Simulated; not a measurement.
# Ba4Ge2Se8, a composed functional: a self-consistent calculation at fixed positions

Program: an electronic-structure code (development build), plane waves with its own PAW datasets. The cell matches entry 7222505 of the Crystallography Open Database, at 0.971 times its volume per atom.

## Input

Lengths are in Å, energies in eV and positions fractional. Keys for the starting density, mixing and convergence are left out.

```yaml
crystal:
  lattice:
    - [6.92783964, 0.0, 0.0]
    - [0.0, 7.02488763, 0.0]
    - [-2.97791738, 0.0, 8.58274544]
  atoms:
    - { symbol: Ba, position: [0.2854, 0.25, 0.07688] }
    - { symbol: Ba, position: [0.7146, 0.75, 0.92312] }
    - { symbol: Ba, position: [0.21266, 0.25, 0.5458] }
    - { symbol: Ba, position: [0.78734, 0.75, 0.4542] }
    - { symbol: Ge, position: [0.79291, 0.25, 0.71097] }
    - { symbol: Ge, position: [0.20709, 0.75, 0.28903] }
    - { symbol: Se, position: [0.63161, 0.25, 0.44204] }
    - { symbol: Se, position: [0.36839, 0.75, 0.55796] }
    - { symbol: Se, position: [0.98951, 0.49117, 0.22706] }
    - { symbol: Se, position: [0.01049, 0.99117, 0.77294] }
    - { symbol: Se, position: [0.01049, 0.50883, 0.77294] }
    - { symbol: Se, position: [0.98951, 0.00883, 0.22706] }
    - { symbol: Se, position: [0.5857, 0.25, 0.86643] }
    - { symbol: Se, position: [0.4143, 0.75, 0.13357] }
kpoints:
  mp_grid: { grid: [3, 3, 2], shift: [0.0, 0.0, 0.0] }
magnetization:
  spin_polarized: false
scf:
  occupations: { method: cold, width: 0.0145 }
  lower_state_search: "off"
hamiltonian:
  pseudopotentials: { kind: paw }
  xc:
    exchange: { pbe: { weight: 1.0, kappa: 0.456, mu: 0.1525 } }
    correlation: pbe
basis:
  ecutwfc: 420
```

## Result

- Free energy: -75471.7071 eV per cell, -5390.8362 eV per atom (its zero depends on the PAW datasets)
- Energy extrapolated to zero smearing: -75471.7071 eV per cell
- Valence electrons: 196
- k-points at the start of the run: 8
- Spin: not polarised

Electrons near each atom are the smooth valence density's integral over a sphere (radii in Å: Ba 1.40, Ge 1.40, Se 1.40). The spheres may overlap, only waves up to 11 Å⁻¹ are summed, and the values aren't ionic charges.

| Atom | Electrons |
|---|---|
| Ba 1 | 7.32 |
| Ba 2 | 7.32 |
| Ba 3 | 7.36 |
| Ba 4 | 7.36 |
| Ge 5 | 13.32 |
| Ge 6 | 13.32 |
| Se 7 | 15.03 |
| Se 8 | 15.03 |
| Se 9 | 15.11 |
| Se 10 | 15.11 |
| Se 11 | 15.11 |
| Se 12 | 15.11 |
| Se 13 | 15.07 |
| Se 14 | 15.07 |

Long-wave Fourier components of the smooth valence density, as its integral over the cell times exp(-iG·r), in electrons:

| h k l | d, Å | Re | Im |
|---|---|---|---|
| 0 0 1 | 8.583 | -7.07 | 0.00 |
| 1 0 0 | 6.545 | 20.5 | 0.00 |
| 1 0 -1 | 6.293 | 28.0 | 0.00 |
| 0 1 1 | 5.436 | 29.0 | 0.00 |
| 0 1 -1 | 5.436 | -29.0 | 0.00 |
| 1 1 0 | 4.789 | 32.6 | 0.00 |
| 1 -1 0 | 4.789 | -32.6 | 0.00 |
| 1 1 -1 | 4.687 | -8.10 | 0.00 |
| 1 -1 -1 | 4.687 | 8.10 | 0.00 |
| 1 0 1 | 4.537 | -20.3 | 0.00 |
| 0 0 2 | 4.291 | -37.7 | 0.00 |
| 1 0 -2 | 4.291 | -35.6 | 0.00 |
| 1 1 1 | 3.811 | -18.4 | 0.00 |
| 1 -1 1 | 3.811 | 18.4 | 0.00 |

This state isn't known to be the ground state.
